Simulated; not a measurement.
# ZnCl, a composed functional: a self-consistent calculation at fixed positions

Program: an electronic-structure code (development build), plane waves with its own PAW datasets. The cell is a known structure type with other elements put in, then strained and with its atoms displaced. It was generated, and needn't be a real material.

## Input

Lengths are in Å, energies in eV and positions fractional. Keys for the starting density, mixing and convergence are left out.

```yaml
crystal:
  lattice:
    - [3.513367, 0.027296, -0.01755]
    - [0.027296, 3.526976, -0.021485]
    - [-0.01755, -0.021485, 3.521985]
  atoms:
    - { symbol: Zn, position: [0.483876, 0.520158, 0.482296] }
    - { symbol: Cl, position: [0.014496, 0.01113, 0.99688] }
kpoints:
  mp_grid: { grid: [5, 5, 5], shift: [0.0, 0.5, 0.5] }
magnetization:
  spin_polarized: false
scf:
  occupations: { method: fermi_dirac }
  lower_state_search: "off"
hamiltonian:
  pseudopotentials: { kind: paw }
  xc: { exchange: { b88: 0.72, pbe: 0.28 }, correlation: pbe }
basis:
  ecutwfc: 420
```

## Result

- Free energy: -4408.0027 eV per cell, -2204.0014 eV per atom (its zero depends on the PAW datasets)
- Energy extrapolated to zero smearing: -4407.9736 eV per cell
- Valence electrons: 19
- k-points at the start of the run: 63
- Spin: not polarised

Electrons near each atom are the smooth valence density's integral over a sphere (radii in Å: Zn 1.40, Cl 1.28). The spheres may overlap, only waves up to 11 Å⁻¹ are summed, and the values aren't ionic charges.

| Atom | Electrons |
|---|---|
| Zn 1 | 10.71 |
| Cl 2 | 6.11 |

Long-wave Fourier components of the smooth valence density, as its integral over the cell times exp(-iG·r), in electrons:

| h k l | d, Å | Re | Im |
|---|---|---|---|
| 0 1 0 | 3.526 | -4.74 | 0.85 |
| 0 0 1 | 3.522 | -4.75 | -0.92 |
| 1 0 0 | 3.513 | -4.78 | -1.30 |
| 1 1 0 | 2.508 | 10.1 | -0.60 |
| 0 1 -1 | 2.507 | 9.89 | -2.01 |
| 1 0 -1 | 2.499 | 10.1 | -0.36 |
| 0 1 1 | 2.477 | 9.99 | -0.24 |
| 1 0 1 | 2.475 | 9.80 | 1.40 |
| 1 -1 0 | 2.470 | 9.76 | 1.64 |
| 1 1 -1 | 2.058 | -5.08 | 0.63 |
| 1 1 1 | 2.028 | -5.10 | -0.76 |
| 1 -1 1 | 2.024 | -4.74 | -2.17 |
| 1 -1 -1 | 2.021 | -5.06 | -0.81 |
| 0 2 0 | 1.763 | 6.38 | -1.56 |

This state isn't known to be the ground state.
